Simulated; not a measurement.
# PdHg2I6, a composed functional: a self-consistent calculation at fixed positions

Program: an electronic-structure code (development build), plane waves with its own PAW datasets. The cell is a known structure type with other elements put in, then strained and with its atoms displaced. It was generated, and needn't be a real material.

## Input

Lengths are in Å, energies in eV and positions fractional. Keys for the starting density, mixing and convergence are left out.

```yaml
crystal:
  lattice:
    - [-0.001131, 5.329399, 5.328135]
    - [5.332052, -0.005374, 5.332377]
    - [5.327265, 5.328855, -0.000588]
  atoms:
    - { symbol: Pd, position: [0.036808, 0.991426, 0.008094] }
    - { symbol: Hg, position: [0.224927, 0.257017, 0.244967] }
    - { symbol: Hg, position: [0.754219, 0.763275, 0.729649] }
    - { symbol: I, position: [0.748416, 0.190061, 0.263715] }
    - { symbol: I, position: [0.235881, 0.76759, 0.259814] }
    - { symbol: I, position: [0.263404, 0.720775, 0.760849] }
    - { symbol: I, position: [0.730787, 0.243745, 0.776241] }
    - { symbol: I, position: [0.187084, 0.320605, 0.749864] }
    - { symbol: I, position: [0.752812, 0.768116, 0.243322] }
kpoints:
  mp_grid: { grid: [2, 2, 2], shift: [0, 0, 0] }
magnetization:
  spin_polarized: false
scf:
  occupations: { method: fermi_dirac }
hamiltonian:
  pseudopotentials: { kind: paw }
  xc:
    exchange: pbe
    correlation: pbe
    exx: { coeff: 0.258, omega: 0.331 }
basis:
  ecutwfc: 420
```

## Result

The hybrid ran on the mesh above. Its free energy and density were then corrected to a 3×3×3 mesh, by adding the change that a PBE run showed between the two meshes.

- Free energy: -79713.0219 eV per cell, -8857.0024 eV per atom (its zero depends on the PAW datasets)
- Valence electrons: 160
- k-points at the start of the run: 8
- Spin: not polarised

Electrons near each atom are the smooth valence density's integral over a sphere (radii in Å: Pd 1.40, Hg 1.40, I 1.40). The spheres may overlap, only waves up to 11 Å⁻¹ are summed, and the values aren't ionic charges.

| Atom | Electrons |
|---|---|
| Pd 1 | 17.53 |
| Hg 2 | 18.38 |
| Hg 3 | 18.35 |
| I 4 | 15.08 |
| I 5 | 15.14 |
| I 6 | 15.03 |
| I 7 | 15.01 |
| I 8 | 15.04 |
| I 9 | 15.01 |

Long-wave Fourier components of the smooth valence density, as its integral over the cell times exp(-iG·r), in electrons:

| h k l | d, Å | Re | Im |
|---|---|---|---|
| 0 1 0 | 6.161 | 17.0 | 2.83 |
| 1 0 0 | 6.155 | 22.9 | -2.35 |
| 0 0 1 | 6.154 | 16.2 | -1.08 |
| 1 1 1 | 6.153 | 16.7 | -2.99 |
| 1 0 1 | 5.332 | 7.98 | -6.43 |
| 1 1 0 | 5.330 | 8.39 | 8.37 |
| 0 1 1 | 5.330 | 8.55 | -17.4 |
| 1 -1 0 | 3.772 | 15.3 | 14.1 |
| 0 1 -1 | 3.771 | 18.1 | 10.7 |
| 1 2 1 | 3.770 | 22.7 | -5.66 |
| 2 1 1 | 3.768 | 16.8 | -2.99 |
| 1 0 -1 | 3.768 | 18.5 | -2.50 |
| 1 1 2 | 3.768 | 18.2 | 1.50 |
| 1 -1 1 | 3.217 | 4.46 | -7.86 |

This state isn't known to be the ground state.
